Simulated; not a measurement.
# As4BrO6K, r2SCAN: a self-consistent calculation at fixed positions

Program: an electronic-structure code (development build), plane waves with its own PAW datasets. The cell is strained, with displaced atoms. It was generated, and needn't be a real material.

## Input

Lengths are in Å, energies in eV and positions fractional. Keys for the starting density, mixing and convergence are left out.

```yaml
crystal:
  lattice:
    - [2.769365, 4.630507, -0.0332]
    - [-2.567539, 4.513983, 0.010597]
    - [-0.074688, -0.022255, 8.81769]
  atoms:
    - { symbol: As, position: [0.329371, 0.313328, 0.224423] }
    - { symbol: As, position: [0.687638, 0.656113, 0.190102] }
    - { symbol: As, position: [0.332873, 0.340161, 0.797792] }
    - { symbol: As, position: [0.66624, 0.683093, 0.800929] }
    - { symbol: Br, position: [0.99706, 0.012476, 0.008765] }
    - { symbol: O, position: [0.510286, 0.482862, 0.319056] }
    - { symbol: O, position: [0.524006, 0.025674, 0.314457] }
    - { symbol: O, position: [0.97668, 0.530091, 0.325431] }
    - { symbol: O, position: [0.045089, 0.416295, 0.681009] }
    - { symbol: O, position: [0.521283, 0.973605, 0.696522] }
    - { symbol: O, position: [0.573274, 0.471785, 0.713187] }
    - { symbol: K, position: [0.998931, 0.015495, 0.505022] }
kpoints:
  mp_grid: { grid: [4, 4, 2], shift: [0.0, 0.5, 0.0] }
magnetization:
  spin_polarized: false
scf:
  occupations: { method: fermi_dirac }
  lower_state_search: "off"
hamiltonian:
  pseudopotentials: { kind: paw }
  xc: r2scan
basis:
  ecutwfc: 500
```

## Result

- Free energy: -27202.8952 eV per cell, -2266.9079 eV per atom (its zero depends on the PAW datasets)
- Energy extrapolated to zero smearing: -27202.8952 eV per cell
- Valence electrons: 112
- k-points at the start of the run: 16
- Spin: not polarised

Electrons near each atom are the smooth valence density's integral over a sphere (radii in Å: As 1.40, Br 1.40, O 0.95, K 1.40). The spheres may overlap, only waves up to 11 Å⁻¹ are summed, and the values aren't ionic charges.

| Atom | Electrons |
|---|---|
| As 1 | 15.88 |
| As 2 | 14.33 |
| As 3 | 14.85 |
| As 4 | 16.04 |
| Br 5 | 6.06 |
| O 6 | 5.72 |
| O 7 | 5.99 |
| O 8 | 5.75 |
| O 9 | 5.74 |
| O 10 | 5.96 |
| O 11 | 5.94 |
| K 12 | 7.79 |

Long-wave Fourier components of the smooth valence density, as its integral over the cell times exp(-iG·r), in electrons:

| h k l | d, Å | Re | Im |
|---|---|---|---|
| 0 0 1 | 8.817 | 1.08 | 0.31 |
| 1 0 0 | 4.696 | -21.3 | 4.22 |
| 1 1 0 | 4.569 | -26.0 | -1.43 |
| 0 1 0 | 4.520 | -21.3 | -4.52 |
| 0 0 2 | 4.408 | -50.1 | 3.52 |
| 1 0 -1 | 4.174 | -5.50 | 2.96 |
| 1 0 1 | 4.116 | -5.49 | 0.07 |
| 1 1 -1 | 4.064 | -8.24 | -2.79 |
| 1 1 1 | 4.049 | -0.71 | -0.24 |
| 0 1 1 | 4.042 | -4.79 | 3.85 |
| 0 1 -1 | 4.003 | -4.29 | 3.33 |
| 1 0 -2 | 3.241 | 30.3 | 3.70 |
| 1 0 2 | 3.187 | 34.2 | -4.80 |
| 1 1 -2 | 3.179 | 38.7 | -2.03 |

This state isn't known to be the ground state.
